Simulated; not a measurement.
# Cu2Sb2Mg2, a composed functional: a self-consistent calculation at fixed positions

Program: an electronic-structure code (development build), plane waves with its own PAW datasets. The cell is a known structure type with other elements put in, then strained and with its atoms displaced. It was generated, and needn't be a real material.

## Input

Lengths are in Å, energies in eV and positions fractional. Keys for the starting density, mixing and convergence are left out.

```yaml
crystal:
  lattice:
    - [4.138479, 0.008795, -0.002169]
    - [0.008795, 4.138319, 0.003684]
    - [-0.003416, 0.005802, 6.510319]
  atoms:
    - { symbol: Cu, position: [0.016499, 0.032787, 0.982511], spin: 1.0 }
    - { symbol: Cu, position: [0.491085, 0.558294, 0.036793], spin: 1.0 }
    - { symbol: Sb, position: [0.58648, 0.981224, 0.655472] }
    - { symbol: Sb, position: [0.969058, 0.544931, 0.333543] }
    - { symbol: Mg, position: [0.530788, 0.97669, 0.257666] }
    - { symbol: Mg, position: [0.004095, 0.488964, 0.781058] }
kpoints:
  mp_grid: { grid: [3, 3, 2], shift: [0, 0, 0] }
magnetization:
  spin_polarized: true
scf:
  occupations: { method: fermi_dirac }
hamiltonian:
  pseudopotentials: { kind: paw }
  xc: { preset: r2scan0, exx: 0.147 }
basis:
  ecutwfc: 500
```

## Result

The hybrid ran on the mesh above. Its free energy and density were then corrected to a 4×4×3 mesh, by adding the change that an r2SCAN run showed between the two meshes.

- Free energy: -30109.4973 eV per cell, -5018.2495 eV per atom (its zero depends on the PAW datasets)
- Valence electrons: 88
- k-points at the start of the run: 10
- Spin: collinear, with every site's spin moment under 0.01 μB

Electrons near each atom are the smooth valence density's integral over a sphere (radii in Å: Cu 1.40, Sb 1.40, Mg 1.40). The spheres may overlap, only waves up to 11 Å⁻¹ are summed, and the values aren't ionic charges.

| Atom | Electrons |
|---|---|
| Cu 1 | 18.53 |
| Cu 2 | 18.56 |
| Sb 3 | 13.20 |
| Sb 4 | 13.21 |
| Mg 5 | 9.31 |
| Mg 6 | 9.18 |

Long-wave Fourier components of the smooth valence density, as the integral over the cell of the density times exp(-iG·r), in electrons:

| h k l | d, Å | Re | Im |
|---|---|---|---|
| 0 0 1 | 6.510 | 22.5 | -2.77 |
| 1 0 0 | 4.138 | 1.45 | 6.60 |
| 0 1 0 | 4.138 | 1.06 | 7.54 |
| 0 1 1 | 3.495 | 3.15 | 6.76 |
| 1 0 -1 | 3.494 | 2.97 | -11.0 |
| 1 0 1 | 3.491 | 0.98 | -1.93 |
| 0 1 -1 | 3.490 | -6.31 | -6.64 |
| 0 0 2 | 3.255 | 5.95 | -0.50 |
| 1 1 0 | 2.933 | -3.03 | -4.51 |
| 1 -1 0 | 2.920 | -0.55 | 11.8 |
| 1 1 1 | 2.674 | 30.9 | -11.1 |
| 1 1 -1 | 2.673 | 35.0 | -10.0 |
| 1 -1 -1 | 2.666 | 36.4 | 6.74 |
| 1 -1 1 | 2.662 | 27.5 | 5.34 |

This state isn't known to be the ground state.
